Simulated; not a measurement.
# PaNa3F8, PBE: a self-consistent calculation at fixed positions

Program: an electronic-structure code (development build), plane waves with its own PAW datasets. The cell is strained, with displaced atoms. It was generated, and needn't be a real material.

## Input

Lengths are in Å, energies in eV and positions fractional. Keys for the starting density, mixing and convergence are left out.

```yaml
crystal:
  lattice:
    - [0.027982, 5.719421, 0.003939]
    - [5.557479, 0.027982, -0.030637]
    - [2.823269, 2.869776, -5.550547]
  atoms:
    - { symbol: Pa, position: [0.966394, 0.024233, 0.999858] }
    - { symbol: Na, position: [0.225366, 0.754591, 0.503193] }
    - { symbol: Na, position: [0.75583, 0.241362, 0.529487] }
    - { symbol: Na, position: [0.492302, 0.481429, 0.022828] }
    - { symbol: F, position: [0.349335, 0.329383, 0.773801] }
    - { symbol: F, position: [0.273726, 0.839647, 0.804327] }
    - { symbol: F, position: [0.920398, 0.891632, 0.760513] }
    - { symbol: F, position: [0.886624, 0.370434, 0.769573] }
    - { symbol: F, position: [0.62999, 0.103219, 0.247779] }
    - { symbol: F, position: [0.634831, 0.651246, 0.223978] }
    - { symbol: F, position: [0.138547, 0.650404, 0.241955] }
    - { symbol: F, position: [0.162536, 0.110949, 0.20727] }
kpoints:
  mp_grid: { grid: [4, 4, 3], shift: [0.5, 0.5, 0.5] }
magnetization:
  spin_polarized: false
scf:
  occupations: { method: fermi_dirac }
  lower_state_search: "off"
hamiltonian:
  pseudopotentials: { kind: paw }
  xc: pbe
basis:
  ecutwfc: 420
```

## Result

- Free energy: -24590.4891 eV per cell, -2049.2074 eV per atom (its zero depends on the PAW datasets)
- Energy extrapolated to zero smearing: -24590.4891 eV per cell
- Valence electrons: 96
- k-points at the start of the run: 24
- Spin: not polarised

Electrons near each atom are the smooth valence density's integral over a sphere (radii in Å: Pa 1.40, Na 1.40, F 0.96). The spheres may overlap, only waves up to 11 Å⁻¹ are summed, and the values aren't ionic charges.

| Atom | Electrons |
|---|---|
| Pa 1 | 9.73 |
| Na 2 | 8.35 |
| Na 3 | 8.20 |
| Na 4 | 8.29 |
| F 5 | 6.70 |
| F 6 | 6.71 |
| F 7 | 6.74 |
| F 8 | 6.75 |
| F 9 | 6.72 |
| F 10 | 6.69 |
| F 11 | 6.68 |
| F 12 | 6.70 |

Long-wave Fourier components of the smooth valence density, as its integral over the cell times exp(-iG·r), in electrons:

| h k l | d, Å | Re | Im |
|---|---|---|---|
| 0 0 1 | 5.537 | 8.84 | 0.17 |
| 1 0 0 | 5.085 | 6.70 | -4.03 |
| 1 0 1 | 5.079 | 1.35 | 6.63 |
| 0 1 1 | 4.989 | 5.86 | -2.02 |
| 0 1 0 | 4.945 | 4.61 | -0.41 |
| 1 1 1 | 4.005 | -0.51 | 3.15 |
| 1 -1 0 | 3.966 | -0.71 | -3.28 |
| 1 1 2 | 3.256 | 21.3 | -2.15 |
| 1 -1 -1 | 3.238 | 23.4 | 2.00 |
| 1 1 0 | 3.235 | 28.1 | 3.43 |
| 1 -1 1 | 3.211 | 28.3 | -0.42 |
| 1 0 -1 | 3.103 | -4.39 | -9.01 |
| 1 0 2 | 3.099 | -0.15 | 4.59 |
| 0 1 2 | 3.091 | -6.67 | -0.39 |

This state isn't known to be the ground state.
